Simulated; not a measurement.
# Te16Ni8, a composed functional: a self-consistent calculation at fixed positions

Program: an electronic-structure code (development build), plane waves with its own PAW datasets. The cell is disordered. It was generated, and needn't be a real material.

## Input

Lengths are in Å, energies in eV and positions fractional. Keys for the starting density, mixing and convergence are left out.

```yaml
crystal:
  lattice:
    - [7.858291, -0.599392, 0.184741]
    - [1.365265, 8.512487, -0.099033]
    - [0.195845, 1.497224, 8.937128]
  atoms:
    - { symbol: Te, position: [0.289378, 0.339278, 0.733173] }
    - { symbol: Te, position: [0.602093, 0.758397, 0.693606] }
    - { symbol: Te, position: [0.839532, 0.116536, 0.351824] }
    - { symbol: Te, position: [0.321251, 0.918217, 0.885893] }
    - { symbol: Te, position: [0.490273, 0.582263, 0.433759] }
    - { symbol: Te, position: [0.802938, 0.405208, 0.585987] }
    - { symbol: Te, position: [0.867676, 0.903965, 0.979747] }
    - { symbol: Te, position: [0.564545, 0.733018, 0.114331] }
    - { symbol: Te, position: [0.500301, 0.226426, 0.483096] }
    - { symbol: Te, position: [0.797226, 0.769563, 0.379973] }
    - { symbol: Te, position: [0.958263, 0.237699, 0.876771] }
    - { symbol: Te, position: [0.11537, 0.586602, 0.503764] }
    - { symbol: Te, position: [0.980663, 0.972908, 0.654459] }
    - { symbol: Te, position: [0.664933, 0.463885, 0.945241] }
    - { symbol: Te, position: [0.962831, 0.634567, 0.804983] }
    - { symbol: Te, position: [0.065656, 0.634452, 0.170493] }
    - { symbol: Ni, position: [0.302677, 0.875166, 0.510695] }
    - { symbol: Ni, position: [0.123343, 0.249777, 0.476937] }
    - { symbol: Ni, position: [0.517637, 0.002171, 0.273505] }
    - { symbol: Ni, position: [0.769948, 0.453687, 0.255767] }
    - { symbol: Ni, position: [0.125207, 0.960642, 0.200146] }
    - { symbol: Ni, position: [0.30529, 0.575599, 0.929723] }
    - { symbol: Ni, position: [0.488013, 0.175257, 0.984133] }
    - { symbol: Ni, position: [0.286226, 0.338715, 0.194831] }
kpoints:
  mp_grid: { grid: [3, 2, 2], shift: [0.5, 0.0, 0.5] }
magnetization:
  spin_polarized: false
scf:
  occupations: { method: cold, width: 0.0177 }
  lower_state_search: "off"
hamiltonian:
  pseudopotentials: { kind: paw }
  xc: { exchange: b88, correlation: vwn5 }
basis:
  ecutwfc: 420
```

## Result

- Free energy: -159991.8247 eV per cell, -6666.3260 eV per atom (its zero depends on the PAW datasets)
- Energy extrapolated to zero smearing: -159991.8241 eV per cell
- Valence electrons: 400
- k-points at the start of the run: 6
- Spin: not polarised

Electrons near each atom are the smooth valence density's integral over a sphere (radii in Å: Te 1.40, Ni 1.38). The spheres may overlap, only waves up to 11 Å⁻¹ are summed, and the values aren't ionic charges.

| Atom | Electrons |
|---|---|
| Te 1 | 14.07 |
| Te 2 | 14.04 |
| Te 3 | 14.06 |
| Te 4 | 14.00 |
| Te 5 | 14.09 |
| Te 6 | 14.10 |
| Te 7 | 14.09 |
| Te 8 | 14.05 |
| Te 9 | 14.03 |
| Te 10 | 14.12 |
| Te 11 | 14.07 |
| Te 12 | 14.10 |
| Te 13 | 14.04 |
| Te 14 | 14.07 |
| Te 15 | 14.11 |
| Te 16 | 14.05 |
| Ni 17 | 17.11 |
| Ni 18 | 17.18 |
| Ni 19 | 17.16 |
| Ni 20 | 17.22 |
| Ni 21 | 17.05 |
| Ni 22 | 17.18 |
| Ni 23 | 17.08 |
| Ni 24 | 17.00 |

Long-wave Fourier components of the smooth valence density, as its integral over the cell times exp(-iG·r), in electrons:

| h k l | d, Å | Re | Im |
|---|---|---|---|
| 0 0 1 | 8.952 | -10.3 | -22.0 |
| 0 1 0 | 8.491 | -11.5 | 7.61 |
| 1 0 0 | 7.855 | -0.91 | -12.7 |
| 0 1 1 | 6.694 | -3.60 | -2.85 |
| 1 1 0 | 6.006 | -9.39 | -7.62 |
| 1 0 1 | 5.963 | -3.72 | 11.4 |
| 1 0 -1 | 5.848 | -23.1 | -14.2 |
| 0 1 -1 | 5.738 | 0.26 | 22.1 |
| 1 -1 0 | 5.553 | 10.7 | -12.6 |
| 1 1 1 | 5.299 | 9.98 | 29.9 |
| 1 -1 -1 | 4.912 | 14.7 | -12.8 |
| 1 1 -1 | 4.725 | 0.34 | 12.5 |
| 1 -1 1 | 4.546 | -7.46 | -5.54 |
| 0 0 2 | 4.476 | 18.9 | 26.8 |

This state isn't known to be the ground state.
